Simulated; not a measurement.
# Nb3Mn3Si3, ωPBEh: a self-consistent calculation at fixed positions

Program: an electronic-structure code (development build), plane waves with its own PAW datasets. The cell matches entry 1008919 of the Crystallography Open Database, at 0.984 times its volume per atom.

## Input

Lengths are in Å, energies in eV and positions fractional. Keys for the starting density, mixing and convergence are left out.

```yaml
crystal:
  lattice:
    - [6.380537, 0.0, 0.0]
    - [-3.190269, 5.525708, 0.0]
    - [0.0, 0.0, 3.533362]
  atoms:
    - { symbol: Nb, position: [0.589, 0.0, 0.5] }
    - { symbol: Nb, position: [0.411, 0.411, 0.5] }
    - { symbol: Nb, position: [0.0, 0.589, 0.5] }
    - { symbol: Mn, position: [0.242, 0.0, 0.0] }
    - { symbol: Mn, position: [0.758, 0.758, 0.0] }
    - { symbol: Mn, position: [0.0, 0.242, 0.0] }
    - { symbol: Si, position: [0.3333, 0.6667, 0.0] }
    - { symbol: Si, position: [0.6667, 0.3333, 0.0] }
    - { symbol: Si, position: [0.0, 0.0, 0.5] }
kpoints:
  mp_grid: { grid: [2, 2, 4], shift: [0, 0, 0] }
magnetization:
  spin_polarized: false
scf:
  occupations: { method: methfessel_paxton, width: 0.0375 }
hamiltonian:
  pseudopotentials: { kind: paw }
  xc: wpbeh
basis:
  ecutwfc: 420
```

## Result

The hybrid ran on the mesh above. Its free energy and density were then corrected to a 3×3×5 mesh, by adding the change that a PBE run showed between the two meshes.

- Free energy: -27265.2388 eV per cell, -3029.4710 eV per atom (its zero depends on the PAW datasets)
- Valence electrons: 96
- k-points at the start of the run: 9
- Spin: not polarised

Electrons near each atom are the smooth valence density's integral over a sphere (radii in Å: Nb 1.40, Mn 1.40, Si 1.40). The spheres may overlap, only waves up to 11 Å⁻¹ are summed, and the values aren't ionic charges.

| Atom | Electrons |
|---|---|
| Nb 1 | 11.38 |
| Nb 2 | 11.37 |
| Nb 3 | 11.38 |
| Mn 4 | 15.03 |
| Mn 5 | 15.03 |
| Mn 6 | 15.03 |
| Si 7 | 4.02 |
| Si 8 | 4.02 |
| Si 9 | 4.26 |

Long-wave Fourier components of the smooth valence density, as its integral over the cell times exp(-iG·r), in electrons:

| h k l | d, Å | Re | Im |
|---|---|---|---|
| 0 1 0 | 5.526 | 7.39 | 0.00 |
| 1 0 0 | 5.526 | 7.39 | 0.00 |
| 1 -1 0 | 5.526 | 7.39 | 0.00 |
| 0 0 1 | 3.533 | 12.3 | 0.00 |
| 1 1 0 | 3.190 | -14.8 | -6.39 |
| 1 -2 0 | 3.190 | -14.8 | -6.40 |
| 2 -1 0 | 3.190 | -14.8 | 6.40 |
| 0 1 1 | 2.977 | 13.9 | 0.00 |
| 0 1 -1 | 2.977 | 13.9 | 0.00 |
| 1 0 1 | 2.977 | 13.9 | 0.00 |
| 1 0 -1 | 2.977 | 13.9 | 0.00 |
| 1 -1 1 | 2.977 | 13.9 | 0.00 |
| 1 -1 -1 | 2.977 | 13.9 | 0.00 |
| 0 2 0 | 2.763 | 1.64 | 0.00 |

This state isn't known to be the ground state.
